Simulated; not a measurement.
# Re3AuTi4, PBE: a self-consistent calculation at fixed positions

Program: an electronic-structure code (development build), plane waves with its own PAW datasets. The cell is a crystal's, with a point defect. It was generated, and needn't be a real material.

## Input

Lengths are in Å, energies in eV and positions fractional. Keys for the starting density, mixing and convergence are left out.

```yaml
crystal:
  lattice:
    - [6.278319, -0.010681, 0.089279]
    - [-0.010681, 6.043234, 0.095818]
    - [0.04464, 0.047909, 3.125567]
  atoms:
    - { symbol: Re, position: [0.984726, 0.011306, 0.96168] }
    - { symbol: Re, position: [0.961328, 0.497915, 0.051297] }
    - { symbol: Au, position: [0.46903, 0.996358, 0.954495] }
    - { symbol: Re, position: [0.517238, 0.496907, 0.008005] }
    - { symbol: Ti, position: [0.269696, 0.326105, 0.518377] }
    - { symbol: Ti, position: [0.225527, 0.800324, 0.521647] }
    - { symbol: Ti, position: [0.74, 0.268194, 0.535406] }
    - { symbol: Ti, position: [0.723077, 0.791271, 0.512876] }
kpoints:
  mp_grid: { grid: [3, 3, 6], shift: [0.0, 0.5, 0.0] }
magnetization:
  spin_polarized: false
scf:
  occupations: { method: cold, width: 0.011 }
  lower_state_search: "off"
hamiltonian:
  pseudopotentials: { kind: paw }
  xc: pbe
basis:
  ecutwfc: 420
```

## Result

- Free energy: -55752.3353 eV per cell, -6969.0419 eV per atom (its zero depends on the PAW datasets)
- Energy extrapolated to zero smearing: -55752.3354 eV per cell
- Valence electrons: 112
- k-points at the start of the run: 28
- Spin: not polarised

Electrons near each atom are the smooth valence density's integral over a sphere (radii in Å: Re 1.40, Au 1.40, Ti 1.40). The spheres may overlap, only waves up to 11 Å⁻¹ are summed, and the values aren't ionic charges.

| Atom | Electrons |
|---|---|
| Re 1 | 13.88 |
| Re 2 | 13.83 |
| Au 3 | 18.33 |
| Re 4 | 14.06 |
| Ti 5 | 11.44 |
| Ti 6 | 11.45 |
| Ti 7 | 11.70 |
| Ti 8 | 11.45 |

Long-wave Fourier components of the smooth valence density, as its integral over the cell times exp(-iG·r), in electrons:

| h k l | d, Å | Re | Im |
|---|---|---|---|
| 1 0 0 | 6.276 | -5.97 | 2.57 |
| 0 1 0 | 6.041 | 3.70 | -0.59 |
| 1 -1 0 | 4.362 | -3.68 | -3.45 |
| 1 1 0 | 4.343 | -1.44 | -2.62 |
| 2 0 0 | 3.138 | 6.54 | 4.57 |
| 0 0 1 | 3.123 | 6.79 | 6.55 |
| 0 2 0 | 3.021 | 12.9 | 15.8 |
| 1 0 1 | 2.829 | -1.46 | -2.07 |
| 0 1 1 | 2.811 | 3.89 | 6.82 |
| 2 -1 0 | 2.790 | -1.30 | 2.06 |
| 2 1 0 | 2.780 | 8.41 | 1.44 |
| 1 0 -1 | 2.765 | -2.81 | 4.57 |
| 0 1 -1 | 2.740 | 2.27 | -8.35 |
| 1 -2 0 | 2.726 | -7.07 | 0.41 |

This state isn't known to be the ground state.
